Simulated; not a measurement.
# Ni4Hf2, LDA with spin-orbit coupling: a self-consistent calculation at fixed positions

Program: an electronic-structure code (development build), plane waves with its own PAW datasets. The cell is strained, with displaced atoms. It was generated, and needn't be a real material.

## Input

Lengths are in Å, energies in eV and positions fractional. Keys for the starting density, mixing and convergence are left out.

```yaml
crystal:
  lattice:
    - [-0.003145, 3.423093, 3.444043]
    - [3.425639, -0.005371, 3.446269]
    - [3.431298, 3.430977, -0.01103]
  atoms:
    - { symbol: Ni, position: [0.553742, 0.644523, 0.70116] }
    - { symbol: Ni, position: [0.059664, 0.680582, 0.611794] }
    - { symbol: Ni, position: [0.635852, 0.59894, 0.206349] }
    - { symbol: Ni, position: [0.687203, 0.136669, 0.582907] }
    - { symbol: Hf, position: [0.050402, 0.004151, 0.983931] }
    - { symbol: Hf, position: [0.186609, 0.297452, 0.245561] }
kpoints:
  mp_grid: { grid: [5, 5, 5], shift: [0.0, 0.0, 0.5] }
magnetization:
  noncollinear: true
  spin_orbit: true
scf:
  occupations: { method: methfessel_paxton, width: 0.0564 }
hamiltonian:
  pseudopotentials: { kind: paw_fr }
  xc: lda
basis:
  ecutwfc: 420
```

## Result

- Free energy: -54084.7136 eV per cell, -9014.1189 eV per atom (its zero depends on the PAW datasets)
- Energy extrapolated to zero smearing: -54084.7135 eV per cell
- Valence electrons: 124
- k-points at the start of the run: 63
- Spin: spinor wavefunctions, with every site's spin moment under 0.01 μB

Electrons near each atom are the smooth valence density's integral over a sphere (radii in Å: Ni 1.38, Hf 1.40). The spheres may overlap, only waves up to 11 Å⁻¹ are summed, and the values aren't ionic charges.

| Atom | Electrons |
|---|---|
| Ni 1 | 18.11 |
| Ni 2 | 18.28 |
| Ni 3 | 18.28 |
| Ni 4 | 18.51 |
| Hf 5 | 24.19 |
| Hf 6 | 24.33 |

Long-wave Fourier components of the smooth valence density, as its integral over the cell times exp(-iG·r), in electrons:

| h k l | d, Å | Re | Im |
|---|---|---|---|
| 0 0 1 | 3.978 | -4.56 | -0.99 |
| 0 1 0 | 3.969 | -3.95 | 3.25 |
| 1 0 0 | 3.966 | 11.1 | -0.01 |
| 1 1 1 | 3.961 | -6.63 | -1.87 |
| 1 1 0 | 3.451 | 10.6 | -9.02 |
| 0 1 1 | 3.430 | -9.24 | 8.40 |
| 1 0 1 | 3.430 | 0.05 | -15.9 |
| 0 1 -1 | 2.437 | 30.2 | -11.0 |
| 1 0 -1 | 2.436 | 21.7 | -7.38 |
| 1 2 1 | 2.429 | 29.0 | -5.27 |
| 2 1 1 | 2.428 | 24.1 | -22.7 |
| 1 1 2 | 2.426 | 36.0 | 20.6 |
| 1 -1 0 | 2.424 | 27.1 | 4.48 |
| 1 1 -1 | 2.082 | 20.3 | -38.8 |

This state isn't known to be the ground state.
